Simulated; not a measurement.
# BiCsF6, PBE: a self-consistent calculation at fixed positions

Program: an electronic-structure code (development build), plane waves with its own PAW datasets. The cell is a known structure type with other elements put in, then strained and with its atoms displaced. It was generated, and needn't be a real material.

## Input

Lengths are in Å, energies in eV and positions fractional. Keys for the starting density, mixing and convergence are left out.

```yaml
crystal:
  lattice:
    - [3.864574, 2.233424, 2.606511]
    - [-3.891444, 2.251335, 2.630749]
    - [0.002076, -4.468705, 2.605031]
  atoms:
    - { symbol: Bi, position: [0.001225, 0.970063, 0.010559] }
    - { symbol: Cs, position: [0.501836, 0.447586, 0.497896] }
    - { symbol: F, position: [0.704503, 0.782839, 0.097853] }
    - { symbol: F, position: [0.121526, 0.740106, 0.834734] }
    - { symbol: F, position: [0.766328, 0.104271, 0.722276] }
    - { symbol: F, position: [0.283667, 0.181715, 0.879626] }
    - { symbol: F, position: [0.906309, 0.294414, 0.223814] }
    - { symbol: F, position: [0.20576, 0.927246, 0.29451] }
kpoints:
  mp_grid: { grid: [4, 4, 4], shift: [0.5, 0.0, 0.5] }
magnetization:
  spin_polarized: false
scf:
  occupations: { method: fermi_dirac }
  lower_state_search: "off"
hamiltonian:
  pseudopotentials: { kind: paw }
  xc: pbe
basis:
  ecutwfc: 420
```

## Result

- Free energy: -22913.7611 eV per cell, -2864.2201 eV per atom (its zero depends on the PAW datasets)
- Energy extrapolated to zero smearing: -22913.7611 eV per cell
- Valence electrons: 66
- k-points at the start of the run: 32
- Spin: not polarised

Electrons near each atom are the smooth valence density's integral over a sphere (radii in Å: Bi 1.40, Cs 1.40, F 0.96). The spheres may overlap, only waves up to 11 Å⁻¹ are summed, and the values aren't ionic charges.

| Atom | Electrons |
|---|---|
| Bi 1 | 15.00 |
| Cs 2 | 6.72 |
| F 3 | 6.79 |
| F 4 | 7.03 |
| F 5 | 6.71 |
| F 6 | 6.75 |
| F 7 | 6.70 |
| F 8 | 6.89 |

Long-wave Fourier components of the smooth valence density, as the integral over the cell of the density times exp(-iG·r), in electrons:

| h k l | d, Å | Re | Im |
|---|---|---|---|
| 0 1 0 | 5.126 | 18.3 | -0.40 |
| 0 0 1 | 5.089 | 16.8 | -0.76 |
| 1 0 0 | 5.086 | 14.6 | -0.76 |
| 0 1 -1 | 3.883 | 11.1 | 4.71 |
| 1 -1 0 | 3.878 | 10.5 | -5.00 |
| 1 0 -1 | 3.868 | 11.3 | 1.99 |
| 1 1 0 | 3.392 | 14.0 | -0.23 |
| 0 1 1 | 3.389 | 14.6 | 6.79 |
| 1 0 1 | 3.377 | 15.2 | -3.18 |
| 1 1 -1 | 3.090 | 12.8 | 0.44 |
| 1 -1 -1 | 3.085 | 9.49 | 0.16 |
| 1 -1 1 | 3.083 | 10.6 | -3.01 |
| 1 1 1 | 2.614 | -17.4 | 1.48 |
| 0 2 0 | 2.563 | -4.93 | 3.02 |

This state isn't known to be the ground state.
